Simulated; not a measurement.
# LuRhF6, PBE +U with spin-orbit coupling: a self-consistent calculation at fixed positions

Program: an electronic-structure code (development build), plane waves with its own PAW datasets. The cell is a known structure type with other elements put in, then strained and with its atoms displaced. It was generated, and needn't be a real material.

## Input

Lengths are in Å, energies in eV and positions fractional. Keys for the starting density, mixing and convergence are left out.

```yaml
crystal:
  lattice:
    - [2.638323, 4.599215, 0.033173]
    - [-2.60837, 4.581922, 0.056628]
    - [-0.0311, -3.013702, 4.677462]
  atoms:
    - { symbol: Lu, position: [0.484527, 0.490935, 0.494895] }
    - { symbol: Rh, position: [0.039713, 0.986664, 0.042939], spin: 1, spin_axis: [-0.00559, -0.54161, 0.84061] }
    - { symbol: F, position: [0.251181, 0.881123, 0.775425] }
    - { symbol: F, position: [0.664636, 0.208004, 0.745374] }
    - { symbol: F, position: [0.847361, 0.647678, 0.756129] }
    - { symbol: F, position: [0.788141, 0.115173, 0.235258] }
    - { symbol: F, position: [0.353306, 0.775205, 0.247048] }
    - { symbol: F, position: [0.109472, 0.370619, 0.255944] }
kpoints:
  mp_grid: { grid: [4, 4, 4], shift: [0.0, 0.5, 0.0] }
magnetization:
  noncollinear: true
  spin_orbit: true
scf:
  occupations: { method: fermi_dirac, width: 0.0506 }
hamiltonian:
  pseudopotentials: { kind: paw_fr }
  xc: pbe
  hubbard:
    projectors: all-electron-ortho-atomic
    sites: [{ species: Rh, l: d, u_eff: 1.1 }]
basis:
  ecutwfc: 420
```

## Result

- Free energy: -26006.8796 eV per cell, -3250.8599 eV per atom (its zero depends on the PAW datasets)
- Energy extrapolated to zero smearing: -26006.8796 eV per cell
- Valence electrons: 84
- k-points at the start of the run: 64
- Spin: spinor wavefunctions, with every site's spin moment under 0.01 μB

Electrons near each atom are the smooth valence density's integral over a sphere (radii in Å: Lu 1.40, Rh 1.40, F 0.96). The spheres may overlap, only waves up to 11 Å⁻¹ are summed, and the values aren't ionic charges.

| Atom | Electrons |
|---|---|
| Lu 1 | 23.23 |
| Rh 2 | 17.60 |
| F 3 | 6.75 |
| F 4 | 6.74 |
| F 5 | 6.72 |
| F 6 | 6.85 |
| F 7 | 6.96 |
| F 8 | 6.77 |

Eigenvalues of the Hubbard occupation matrices (spin and orbital together):

- Rh 2 4d: 0.32 0.32 0.34 0.34 0.99 0.99 0.99 0.99 0.99 0.99

Long-wave Fourier components of the smooth valence density, as its integral over the cell times exp(-iG·r), in electrons:

| h k l | d, Å | Re | Im |
|---|---|---|---|
| 0 0 1 | 4.707 | -6.08 | -4.14 |
| 1 0 0 | 4.349 | -4.49 | -3.74 |
| 0 1 0 | 4.346 | -3.23 | 0.65 |
| 1 1 -1 | 4.340 | -4.45 | -0.76 |
| 1 1 0 | 3.883 | 36.8 | -1.09 |
| 1 0 -1 | 3.832 | 38.7 | 3.30 |
| 0 1 -1 | 3.789 | 37.2 | 4.60 |
| 0 1 1 | 2.811 | 22.5 | 1.33 |
| 1 0 1 | 2.796 | 19.0 | -4.93 |
| 1 1 -2 | 2.772 | 19.1 | 7.47 |
| 2 1 -1 | 2.651 | 11.0 | 1.97 |
| 1 2 -1 | 2.635 | 12.9 | 3.89 |
| 1 -1 0 | 2.623 | 10.8 | -0.36 |
| 1 1 1 | 2.427 | -7.17 | -7.70 |

This state isn't known to be the ground state.
